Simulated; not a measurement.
# Ga4Cl8H4, PBE: a self-consistent calculation at fixed positions

Program: an electronic-structure code (development build), plane waves with its own PAW datasets. The cell is a known structure type with other elements put in, at an estimated volume, with no exact symmetry. It was generated, and needn't be a real material.

## Input

Lengths are in Å, energies in eV and positions fractional. Keys for the starting density, mixing and convergence are left out.

```yaml
crystal:
  lattice:
    - [6.17643792, -0.00235452, -0.0019058]
    - [3.09048403, -5.92897098, -0.00112929]
    - [0.60786266, -0.00052367, -9.82689082]
  atoms:
    - { symbol: Ga, position: [0.326201, 0.744186, 0.420529] }
    - { symbol: Ga, position: [0.926228, 0.73254, 0.078245] }
    - { symbol: Ga, position: [0.670878, 0.264685, 0.578236] }
    - { symbol: Ga, position: [0.074315, 0.258627, 0.91945] }
    - { symbol: Cl, position: [0.964715, 0.782328, 0.41827] }
    - { symbol: Cl, position: [0.261031, 0.771807, 0.082254] }
    - { symbol: Cl, position: [0.033338, 0.232993, 0.579258] }
    - { symbol: Cl, position: [0.747365, 0.220277, 0.922874] }
    - { symbol: Cl, position: [0.445502, 0.636549, 0.643478] }
    - { symbol: Cl, position: [0.912937, 0.637474, 0.856498] }
    - { symbol: Cl, position: [0.567356, 0.361846, 0.357406] }
    - { symbol: Cl, position: [0.081445, 0.360838, 0.140288] }
    - { symbol: H, position: [0.420708, 0.874368, 0.36959] }
    - { symbol: H, position: [0.69886, 0.880614, 0.131063] }
    - { symbol: H, position: [0.581293, 0.114966, 0.632874] }
    - { symbol: H, position: [0.296635, 0.120375, 0.865916] }
kpoints:
  mp_grid: { grid: [4, 3, 2], shift: [0.5, 0.0, 0.0] }
magnetization:
  spin_polarized: false
scf:
  occupations: { method: fermi_dirac, width: 0.0448 }
hamiltonian:
  pseudopotentials: { kind: paw }
  xc: pbe
basis:
  ecutwfc: 420
```

## Result

- Free energy: -23841.8755 eV per cell, -1490.1172 eV per atom (its zero depends on the PAW datasets)
- Energy extrapolated to zero smearing: -23841.8755 eV per cell
- Valence electrons: 112
- k-points at the start of the run: 12
- Spin: not polarised

Electrons near each atom are the smooth valence density's integral over a sphere (radii in Å: Ga 1.40, Cl 1.28, H 0.66). The spheres may overlap, only waves up to 11 Å⁻¹ are summed, and the values aren't ionic charges.

| Atom | Electrons |
|---|---|
| Ga 1 | 12.55 |
| Ga 2 | 12.50 |
| Ga 3 | 12.50 |
| Ga 4 | 12.57 |
| Cl 5 | 6.27 |
| Cl 6 | 6.23 |
| Cl 7 | 6.26 |
| Cl 8 | 6.26 |
| Cl 9 | 6.26 |
| Cl 10 | 6.26 |
| Cl 11 | 6.26 |
| Cl 12 | 6.27 |
| H 13 | 0.81 |
| H 14 | 0.77 |
| H 15 | 0.73 |
| H 16 | 0.80 |

Long-wave Fourier components of the smooth valence density, as its integral over the cell times exp(-iG·r), in electrons:

| h k l | d, Å | Re | Im |
|---|---|---|---|
| 0 0 1 | 9.827 | 0.06 | -0.07 |
| 0 1 0 | 5.928 | -12.2 | -0.10 |
| 1 1 0 | 5.471 | 16.6 | -1.31 |
| 1 0 0 | 5.468 | 17.4 | 0.56 |
| 0 1 1 | 5.076 | 19.9 | -0.20 |
| 0 1 -1 | 5.076 | -20.4 | 0.30 |
| 0 0 2 | 4.913 | 30.4 | 0.12 |
| 1 1 1 | 4.896 | -21.1 | -0.31 |
| 1 0 1 | 4.894 | 20.1 | -0.10 |
| 1 1 -1 | 4.672 | -39.2 | 0.65 |
| 1 0 -1 | 4.670 | 37.5 | -0.11 |
| 0 1 2 | 3.783 | 2.12 | 1.03 |
| 0 1 -2 | 3.783 | 2.20 | -1.82 |
| 1 1 2 | 3.760 | 16.4 | 0.47 |

This state isn't known to be the ground state.
